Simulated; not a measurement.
# Au3Y3Sn3, a composed functional: a self-consistent calculation at fixed positions

Program: an electronic-structure code (development build), plane waves with its own PAW datasets. The cell is a slab in vacuum. It was generated, and needn't be a real material.

## Input

Lengths are in Å, energies in eV and positions fractional. Keys for the starting density, mixing and convergence are left out.

```yaml
crystal:
  lattice:
    - [4.820299, 0.0, 0.0]
    - [-2.083722, 7.837815, 0.0]
    - [0.0, 0.0, 16.016407]
  atoms:
    - { symbol: Au, position: [0.000535, 0.641556, 0.121096] }
    - { symbol: Au, position: [0.728413, 0.095977, 0.243733] }
    - { symbol: Au, position: [0.474313, 0.552369, 0.372685] }
    - { symbol: "Y", position: [0.465978, 0.552076, 0.017914] }
    - { symbol: "Y", position: [0.171096, 0.00532, 0.146231] }
    - { symbol: "Y", position: [0.934326, 0.4716, 0.274787] }
    - { symbol: Sn, position: [0.814963, 0.272534, 0.076353] }
    - { symbol: Sn, position: [0.553398, 0.733347, 0.202039] }
    - { symbol: Sn, position: [0.27748, 0.175199, 0.34276] }
kpoints:
  mp_grid: { grid: [4, 3, 1], shift: [0.5, 0.0, 0.0] }
magnetization:
  spin_polarized: false
scf:
  occupations: { method: fermi_dirac }
  lower_state_search: "off"
hamiltonian:
  pseudopotentials: { kind: paw }
  xc: { exchange: { rpw86: 0.66, pbe: 0.34 }, correlation: lda }
basis:
  ecutwfc: 420
```

## Result

- Free energy: -69982.9589 eV per cell, -7775.8843 eV per atom (its zero depends on the PAW datasets)
- Energy extrapolated to zero smearing: -69982.8491 eV per cell
- Valence electrons: 132
- k-points at the start of the run: 6
- Spin: not polarised

Electrons near each atom are the smooth valence density's integral over a sphere (radii in Å: Au 1.40, Y 1.40, Sn 1.40). The spheres may overlap, only waves up to 11 Å⁻¹ are summed, and the values aren't ionic charges.

| Atom | Electrons |
|---|---|
| Au 1 | 18.02 |
| Au 2 | 17.92 |
| Au 3 | 17.78 |
| Y 4 | 8.76 |
| Y 5 | 8.83 |
| Y 6 | 8.84 |
| Sn 7 | 12.25 |
| Sn 8 | 12.33 |
| Sn 9 | 12.15 |

Long-wave Fourier components of the smooth valence density, as its integral over the cell times exp(-iG·r), in electrons:

| h k l | d, Å | Re | Im |
|---|---|---|---|
| 0 0 1 | 16.016 | 25.2 | -95.9 |
| 0 0 2 | 8.008 | -27.7 | -16.1 |
| 0 1 0 | 7.838 | -19.3 | -1.07 |
| 0 1 1 | 7.040 | -3.78 | 12.2 |
| 0 1 -1 | 7.040 | -1.47 | 2.18 |
| 0 1 2 | 5.601 | -3.42 | -6.33 |
| 0 1 -2 | 5.601 | -32.0 | 9.57 |
| 0 0 3 | 5.339 | 7.00 | -12.1 |
| 1 0 0 | 4.659 | -6.36 | 10.5 |
| 1 -1 0 | 4.551 | -0.93 | 8.40 |
| 1 0 1 | 4.473 | 27.2 | 14.8 |
| 1 0 -1 | 4.473 | 7.28 | 8.89 |
| 0 1 3 | 4.412 | -13.1 | 2.22 |
| 0 1 -3 | 4.412 | -21.0 | -42.5 |

This state isn't known to be the ground state.
